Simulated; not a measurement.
# Lu2Sr2Cu2S5Se, r2SCAN: a self-consistent calculation at fixed positions

Program: an electronic-structure code (development build), plane waves with its own PAW datasets. The cell is a crystal's, with a point defect. It was generated, and needn't be a real material.

## Input

Lengths are in Å, energies in eV and positions fractional. Keys for the starting density, mixing and convergence are left out.

```yaml
crystal:
  lattice:
    - [4.036063, 0.019296, 0.013339]
    - [1.986084, -6.43843, -0.048346]
    - [-0.034176, -0.085138, -10.16648]
  atoms:
    - { symbol: Lu, position: [0.97013, 0.052084, 0.008446] }
    - { symbol: Lu, position: [0.019444, 0.980577, 0.499246] }
    - { symbol: Sr, position: [0.804852, 0.46561, 0.785472] }
    - { symbol: Sr, position: [0.248014, 0.537356, 0.25994] }
    - { symbol: Cu, position: [0.460661, 0.053911, 0.70948] }
    - { symbol: Cu, position: [0.579524, 0.904252, 0.241959] }
    - { symbol: S, position: [0.410236, 0.245006, 0.915368] }
    - { symbol: S, position: [0.651709, 0.71844, 0.430456] }
    - { symbol: S, position: [0.649315, 0.745216, 0.100763] }
    - { symbol: S, position: [0.30268, 0.290807, 0.5707] }
    - { symbol: S, position: [0.991017, 0.857722, 0.765068] }
    - { symbol: Se, position: [0.903479, 0.11627, 0.278046] }
kpoints:
  mp_grid: { grid: [5, 3, 2], shift: [0.5, 0.5, 0.0] }
magnetization:
  spin_polarized: false
scf:
  occupations: { method: fermi_dirac, width: 0.0801 }
  lower_state_search: "off"
hamiltonian:
  pseudopotentials: { kind: paw }
  xc: r2scan
total_charge: 1
basis:
  ecutwfc: 500
```

## Result

- Free energy: -59894.2607 eV per cell, -4991.1884 eV per atom (its zero depends on the PAW datasets)
- Energy extrapolated to zero smearing: -59894.1994 eV per cell
- Valence electrons: 153
- k-points at the start of the run: 16
- Spin: not polarised

Electrons near each atom are the smooth valence density's integral over a sphere (radii in Å: Lu 1.40, Sr 1.40, Cu 1.40, S 1.32, Se 1.40). The spheres may overlap, only waves up to 11 Å⁻¹ are summed, and the values aren't ionic charges.

| Atom | Electrons |
|---|---|
| Lu 1 | 22.84 |
| Lu 2 | 22.90 |
| Sr 3 | 8.01 |
| Sr 4 | 8.03 |
| Cu 5 | 18.91 |
| Cu 6 | 19.69 |
| S 7 | 5.57 |
| S 8 | 5.45 |
| S 9 | 6.13 |
| S 10 | 5.45 |
| S 11 | 5.38 |
| Se 12 | 15.41 |

Long-wave Fourier components of the smooth valence density, as its integral over the cell times exp(-iG·r), in electrons:

| h k l | d, Å | Re | Im |
|---|---|---|---|
| 0 0 1 | 10.165 | -5.33 | -12.2 |
| 0 1 0 | 6.447 | 71.1 | -5.84 |
| 0 1 1 | 5.487 | 9.43 | -13.2 |
| 0 1 -1 | 5.403 | -19.7 | 0.47 |
| 0 0 2 | 5.083 | -11.0 | -2.91 |
| 0 1 2 | 4.025 | 12.1 | -13.9 |
| 0 1 -2 | 3.959 | 8.62 | 5.57 |
| 1 0 0 | 3.862 | 16.1 | 12.6 |
| 1 1 0 | 3.841 | 11.2 | -1.28 |
| 1 0 -1 | 3.624 | -12.1 | 15.1 |
| 1 0 1 | 3.597 | 13.1 | 1.95 |
| 1 1 -1 | 3.595 | 2.89 | 9.40 |
| 1 1 1 | 3.592 | 0.33 | -14.7 |
| 0 0 3 | 3.388 | 8.12 | 9.25 |

This state isn't known to be the ground state.
